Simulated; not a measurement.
# Li2, a composed functional: a self-consistent calculation at fixed positions

Program: an electronic-structure code (development build), plane waves with its own PAW datasets. The system is an isolated atom, molecule or cluster in a periodic box.

## Input

Lengths are in Å, energies in eV and positions fractional. Keys for the starting density, mixing and convergence are left out.

```yaml
crystal:
  lattice:
    - [10.535921, 0.0, 0.0]
    - [0.0, 12.211384, 0.0]
    - [0.0, 0.0, 11.098692]
  atoms:
    - { symbol: Li, position: [0.481955, 0.419318, 0.270832] }
    - { symbol: Li, position: [0.622212, 0.218961, 0.12788] }
kpoints:
  mp_grid: { grid: [1, 1, 1], shift: [0.0, 0.0, 0.0] }
magnetization:
  spin_polarized: false
scf:
  occupations: { method: fermi_dirac }
  lower_state_search: "off"
hamiltonian:
  pseudopotentials: { kind: paw }
  xc: { exchange: r2scan, correlation: pbe }
basis:
  ecutwfc: 500
```

## Result

- Free energy: -407.9962 eV per cell, -203.9981 eV per atom (its zero depends on the PAW datasets)
- Energy extrapolated to zero smearing: -407.9956 eV per cell
- Valence electrons: 6
- k-points at the start of the run: 1
- Spin: not polarised

Electrons near each atom are the smooth valence density's integral over a sphere (radii in Å: Li 1.40). The spheres may overlap, only waves up to 11 Å⁻¹ are summed, and the values aren't ionic charges.

| Atom | Electrons |
|---|---|
| Li 1 | 2.20 |
| Li 2 | 2.20 |

Long-wave Fourier components of the smooth valence density, as its integral over the cell times exp(-iG·r), in electrons:

| h k l | d, Å | Re | Im |
|---|---|---|---|
| 0 1 0 | 12.211 | -1.98 | -4.28 |
| 0 0 1 | 11.099 | 1.58 | -4.80 |
| 1 0 0 | 10.536 | -4.75 | 1.61 |
| 0 1 1 | 8.213 | -2.87 | 0.34 |
| 0 1 -1 | 8.213 | 3.71 | -3.48 |
| 1 1 0 | 7.977 | 3.48 | 3.65 |
| 1 -1 0 | 7.977 | 0.31 | -2.88 |
| 1 0 1 | 7.641 | 0.05 | 5.05 |
| 1 0 -1 | 7.641 | -2.10 | -2.79 |
| 1 1 1 | 6.478 | 3.61 | -1.71 |
| 1 1 -1 | 6.478 | -2.20 | 4.12 |
| 1 -1 1 | 6.478 | -3.68 | -1.67 |
| 1 -1 -1 | 6.478 | 0.85 | -0.18 |
| 0 2 0 | 6.106 | -1.21 | 1.43 |

This state isn't known to be the ground state.
